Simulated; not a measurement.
# MoAgRb2F6, r2SCAN +U: a self-consistent calculation at fixed positions

Program: an electronic-structure code (development build), plane waves with its own PAW datasets. The cell is a known structure type with other elements put in, at an estimated volume. It was generated, and needn't be a real material.

## Input

Lengths are in Å, energies in eV and positions fractional. Keys for the starting density, mixing and convergence are left out.

```yaml
crystal:
  lattice:
    - [0.0, 4.31356936, 4.31356936]
    - [4.31356936, 0.0, 4.31356936]
    - [4.31356936, 4.31356936, 0.0]
  atoms:
    - { symbol: Mo, position: [0.0, 0.0, 0.0], spin: 3.0 }
    - { symbol: Ag, position: [0.5, 0.5, 0.5] }
    - { symbol: Rb, position: [0.25, 0.25, 0.25] }
    - { symbol: Rb, position: [0.75, 0.75, 0.75] }
    - { symbol: F, position: [0.770077957, 0.229922043, 0.229922043] }
    - { symbol: F, position: [0.229922043, 0.770077957, 0.770077957] }
    - { symbol: F, position: [0.229922043, 0.770077957, 0.229922043] }
    - { symbol: F, position: [0.770077957, 0.229922043, 0.770077957] }
    - { symbol: F, position: [0.229922043, 0.229922043, 0.770077957] }
    - { symbol: F, position: [0.770077957, 0.770077957, 0.229922043] }
kpoints:
  mp_grid: { grid: [4, 4, 4], shift: [0.0, 0.0, 0.0] }
magnetization:
  spin_polarized: true
scf:
  occupations: { method: fermi_dirac }
hamiltonian:
  pseudopotentials: { kind: paw }
  xc: r2scan
  hubbard:
    projectors: all-electron-ortho-atomic
    sites: [{ species: Mo, l: d, u_eff: 1.42 }]
basis:
  ecutwfc: 500
```

## Result

- Free energy: -23992.9355 eV per cell, -2399.2936 eV per atom (its zero depends on the PAW datasets)
- Energy extrapolated to zero smearing: -23992.9355 eV per cell
- Valence electrons: 93
- k-points at the start of the run: 8
- Spin: collinear
- Total spin moment of the cell: about 3.0 μB

Electrons near each atom are the smooth valence density's integral over a sphere (radii in Å: Mo 1.40, Ag 1.40, Rb 1.40, F 0.96). The spheres may overlap, only waves up to 11 Å⁻¹ are summed, and the values aren't ionic charges. The spin moments are the program's own, from other spheres that don't overlap.

| Atom | Electrons | Spin moment, μB |
|---|---|---|
| Mo 1 | 13.21 | 1.60 |
| Ag 2 | 17.94 | 0.00 |
| Rb 3 | 7.45 | 0.00 |
| Rb 4 | 7.45 | 0.00 |
| F 5 | 6.78 | 0.05 |
| F 6 | 6.78 | 0.05 |
| F 7 | 6.78 | 0.05 |
| F 8 | 6.78 | 0.05 |
| F 9 | 6.78 | 0.05 |
| F 10 | 6.78 | 0.05 |

Eigenvalues of the Hubbard occupation matrices (spin up; spin down):

- Mo 1 4d: 0.25 0.25 0.98 0.98 0.98; 0.12 0.12 0.12 0.22 0.22

Long-wave Fourier components of the smooth valence density, as its integral over the cell times exp(-iG·r), in electrons:

| h k l | d, Å | Re | Im |
|---|---|---|---|
| 0 0 1 | 4.981 | -0.43 | 0.00 |
| 0 1 0 | 4.981 | -0.43 | 0.00 |
| 1 0 0 | 4.981 | -0.43 | 0.00 |
| 1 1 1 | 4.981 | -0.43 | 0.00 |
| 0 1 1 | 4.314 | 26.6 | 0.00 |
| 1 0 1 | 4.314 | 26.6 | 0.00 |
| 1 1 0 | 4.314 | 26.6 | 0.00 |
| 0 1 -1 | 3.050 | 18.7 | 0.00 |
| 1 0 -1 | 3.050 | 18.7 | 0.00 |
| 1 1 2 | 3.050 | 18.7 | 0.00 |
| 1 2 1 | 3.050 | 18.7 | 0.00 |
| 1 -1 0 | 3.050 | 18.7 | 0.00 |
| 2 1 1 | 3.050 | 18.7 | 0.00 |
| 0 1 2 | 2.601 | -6.02 | 0.00 |

This state isn't known to be the ground state.
